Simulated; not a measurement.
# Cs2SnCl6, Hartree-Fock: a self-consistent calculation at fixed positions

Program: an electronic-structure code (development build), plane waves with its own PAW datasets. The cell matches entry 1010400 of the Crystallography Open Database, at 1.003 times its volume per atom.

## Input

Lengths are in Å, energies in eV and positions fractional. Keys for the starting density, mixing and convergence are left out.

```yaml
crystal:
  lattice:
    - [0.0, 5.178742, 5.178742]
    - [5.178742, 0.0, 5.178742]
    - [5.178742, 5.178742, 0.0]
  atoms:
    - { symbol: Cs, position: [0.25, 0.25, 0.25] }
    - { symbol: Cs, position: [0.75, 0.75, 0.75] }
    - { symbol: Sn, position: [0.0, 0.0, 0.0] }
    - { symbol: Cl, position: [0.76, 0.24, 0.24] }
    - { symbol: Cl, position: [0.24, 0.76, 0.24] }
    - { symbol: Cl, position: [0.24, 0.76, 0.76] }
    - { symbol: Cl, position: [0.76, 0.24, 0.76] }
    - { symbol: Cl, position: [0.24, 0.24, 0.76] }
    - { symbol: Cl, position: [0.76, 0.76, 0.24] }
kpoints:
  mp_grid: { grid: [2, 2, 2], shift: [0, 0, 0] }
magnetization:
  spin_polarized: false
scf:
  occupations: { method: fermi_dirac }
hamiltonian:
  pseudopotentials: { kind: paw }
  xc: hf
basis:
  ecutwfc: 420
```

## Result

The hybrid ran on the mesh above. Its free energy and density were then corrected to a 3×3×3 mesh, by adding the change that a PBE run showed between the two meshes.

- Free energy: -23580.9906 eV per cell, -2620.1101 eV per atom (its zero depends on the PAW datasets)
- Valence electrons: 74
- k-points at the start of the run: 3
- Spin: not polarised

Electrons near each atom are the smooth valence density's integral over a sphere (radii in Å: Cs 1.40, Sn 1.40, Cl 1.28). The spheres may overlap, only waves up to 11 Å⁻¹ are summed, and the values aren't ionic charges.

| Atom | Electrons |
|---|---|
| Cs 1 | 6.67 |
| Cs 2 | 6.67 |
| Sn 3 | 11.94 |
| Cl 4 | 6.27 |
| Cl 5 | 6.27 |
| Cl 6 | 6.27 |
| Cl 7 | 6.27 |
| Cl 8 | 6.27 |
| Cl 9 | 6.27 |

Long-wave Fourier components of the smooth valence density, as its integral over the cell times exp(-iG·r), in electrons:

| h k l | d, Å | Re | Im |
|---|---|---|---|
| 0 0 1 | 5.980 | 13.8 | 0.00 |
| 0 1 0 | 5.980 | 13.8 | 0.00 |
| 1 0 0 | 5.980 | 13.8 | 0.00 |
| 1 1 1 | 5.980 | 13.8 | 0.00 |
| 0 1 1 | 5.179 | 10.4 | 0.00 |
| 1 0 1 | 5.179 | 10.4 | 0.00 |
| 1 1 0 | 5.179 | 10.4 | 0.00 |
| 0 1 -1 | 3.662 | 8.59 | 0.00 |
| 1 0 -1 | 3.662 | 8.59 | 0.00 |
| 1 1 2 | 3.662 | 8.59 | 0.00 |
| 1 2 1 | 3.662 | 8.59 | 0.00 |
| 1 -1 0 | 3.662 | 8.59 | 0.00 |
| 2 1 1 | 3.662 | 8.59 | 0.00 |
| 0 1 2 | 3.123 | 7.74 | 0.00 |

This state isn't known to be the ground state.
